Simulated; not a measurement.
# Ba2C2I2, PBEsol with spin-orbit coupling: a self-consistent calculation at fixed positions

Program: an electronic-structure code (development build), plane waves with its own PAW datasets. The cell is a known structure type with other elements put in, at an estimated volume. It was generated, and needn't be a real material.

## Input

Lengths are in Å, energies in eV and positions fractional. Keys for the starting density, mixing and convergence are left out.

```yaml
crystal:
  lattice:
    - [4.834266, 0.0, 0.0]
    - [0.0, 4.834266, 0.0]
    - [0.0, 0.0, 7.87721]
  atoms:
    - { symbol: Ba, position: [0.0, 0.5, 0.19] }
    - { symbol: Ba, position: [0.5, 0.0, 0.81] }
    - { symbol: C, position: [0.0, 0.0, 0.0] }
    - { symbol: C, position: [0.5, 0.5, 0.0] }
    - { symbol: I, position: [0.0, 0.5, 0.68] }
    - { symbol: I, position: [0.5, 0.0, 0.32] }
kpoints:
  mp_grid: { grid: [4, 4, 3], shift: [0.0, 0.0, 0.0] }
magnetization:
  noncollinear: true
  spin_orbit: true
scf:
  occupations: { method: fermi_dirac, width: 0.0256 }
hamiltonian:
  pseudopotentials: { kind: paw_fr }
  xc: pbesol
basis:
  ecutwfc: 420
```

## Result

- Free energy: -27094.3781 eV per cell, -4515.7297 eV per atom (its zero depends on the PAW datasets)
- Energy extrapolated to zero smearing: -27094.3697 eV per cell
- Valence electrons: 62
- k-points at the start of the run: 12
- Spin: spinor wavefunctions, with every site's spin moment under 0.01 μB

Electrons near each atom are the smooth valence density's integral over a sphere (radii in Å: Ba 1.40, C 1.06, I 1.40). The spheres may overlap, only waves up to 11 Å⁻¹ are summed, and the values aren't ionic charges.

| Atom | Electrons |
|---|---|
| Ba 1 | 7.39 |
| Ba 2 | 7.39 |
| C 3 | 3.14 |
| C 4 | 3.14 |
| I 5 | 15.06 |
| I 6 | 15.06 |

Long-wave Fourier components of the smooth valence density, as its integral over the cell times exp(-iG·r), in electrons:

| h k l | d, Å | Re | Im |
|---|---|---|---|
| 0 0 1 | 7.877 | 0.35 | 0.00 |
| 0 1 1 | 4.120 | 0.00 | -12.9 |
| 0 1 -1 | 4.120 | 0.00 | 12.9 |
| 1 0 1 | 4.120 | 0.00 | 12.9 |
| 1 0 -1 | 4.120 | 0.00 | -12.9 |
| 0 0 2 | 3.939 | -17.2 | 0.00 |
| 1 1 0 | 3.418 | -25.8 | 0.00 |
| 1 -1 0 | 3.418 | -25.8 | 0.00 |
| 1 1 1 | 3.136 | 10.9 | 0.00 |
| 1 1 -1 | 3.136 | 10.9 | 0.00 |
| 1 -1 1 | 3.136 | 10.9 | 0.00 |
| 1 -1 -1 | 3.136 | 10.9 | 0.00 |
| 0 1 2 | 3.054 | 0.00 | 20.7 |
| 0 1 -2 | 3.054 | 0.00 | -20.7 |

A later search on this cell and these settings reached a lower state, so the state above isn't the ground state.
